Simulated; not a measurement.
# Ir4Y2, a composed functional: a self-consistent calculation at fixed positions

Program: an electronic-structure code (development build), plane waves with its own PAW datasets. The cell is a known structure type with other elements put in, at an estimated volume. It was generated, and needn't be a real material.

## Input

Lengths are in Å, energies in eV and positions fractional. Keys for the starting density, mixing and convergence are left out.

```yaml
crystal:
  lattice:
    - [0.0, 3.809007, 3.809007]
    - [3.809007, 0.0, 3.809007]
    - [3.809007, 3.809007, 0.0]
  atoms:
    - { symbol: Ir, position: [0.625, 0.625, 0.625] }
    - { symbol: Ir, position: [0.125, 0.625, 0.625] }
    - { symbol: Ir, position: [0.625, 0.625, 0.125] }
    - { symbol: Ir, position: [0.625, 0.125, 0.625] }
    - { symbol: "Y", position: [0.0, 0.0, 0.0] }
    - { symbol: "Y", position: [0.25, 0.25, 0.25] }
kpoints:
  mp_grid: { grid: [4, 4, 4], shift: [0.0, 0.0, 0.0] }
magnetization:
  spin_polarized: false
scf:
  occupations: { method: fermi_dirac }
  lower_state_search: "off"
hamiltonian:
  pseudopotentials: { kind: paw }
  xc: { exchange: { pbe: 0.83, slater: 0.17 }, correlation: lyp }
basis:
  ecutwfc: 420
```

## Result

- Free energy: -55089.1443 eV per cell, -9181.5241 eV per atom (its zero depends on the PAW datasets)
- Energy extrapolated to zero smearing: -55089.0749 eV per cell
- Valence electrons: 90
- k-points at the start of the run: 8
- Spin: not polarised

Electrons near each atom are the smooth valence density's integral over a sphere (radii in Å: Ir 1.40, Y 1.40). The spheres may overlap, only waves up to 11 Å⁻¹ are summed, and the values aren't ionic charges.

| Atom | Electrons |
|---|---|
| Ir 1 | 16.09 |
| Ir 2 | 16.09 |
| Ir 3 | 16.09 |
| Ir 4 | 16.09 |
| Y 5 | 8.94 |
| Y 6 | 8.94 |

Long-wave Fourier components of the smooth valence density, as its integral over the cell times exp(-iG·r), in electrons:

| h k l | d, Å | Re | Im |
|---|---|---|---|
| 0 0 1 | 4.398 | -11.1 | 11.1 |
| 0 1 0 | 4.398 | -11.1 | 11.1 |
| 1 0 0 | 4.398 | -11.1 | 11.1 |
| 1 1 1 | 4.398 | -11.1 | -11.1 |
| 0 1 -1 | 2.693 | 9.00 | 0.00 |
| 1 0 -1 | 2.693 | 9.00 | 0.00 |
| 1 1 2 | 2.693 | 9.00 | 0.00 |
| 1 2 1 | 2.693 | 9.00 | 0.00 |
| 1 -1 0 | 2.693 | 9.00 | 0.00 |
| 2 1 1 | 2.693 | 9.00 | 0.00 |
| 0 1 2 | 2.297 | 13.8 | 13.8 |
| 0 2 1 | 2.297 | 13.8 | 13.8 |
| 1 0 2 | 2.297 | 13.8 | 13.8 |
| 1 1 -1 | 2.297 | 13.8 | -13.8 |

This state isn't known to be the ground state.
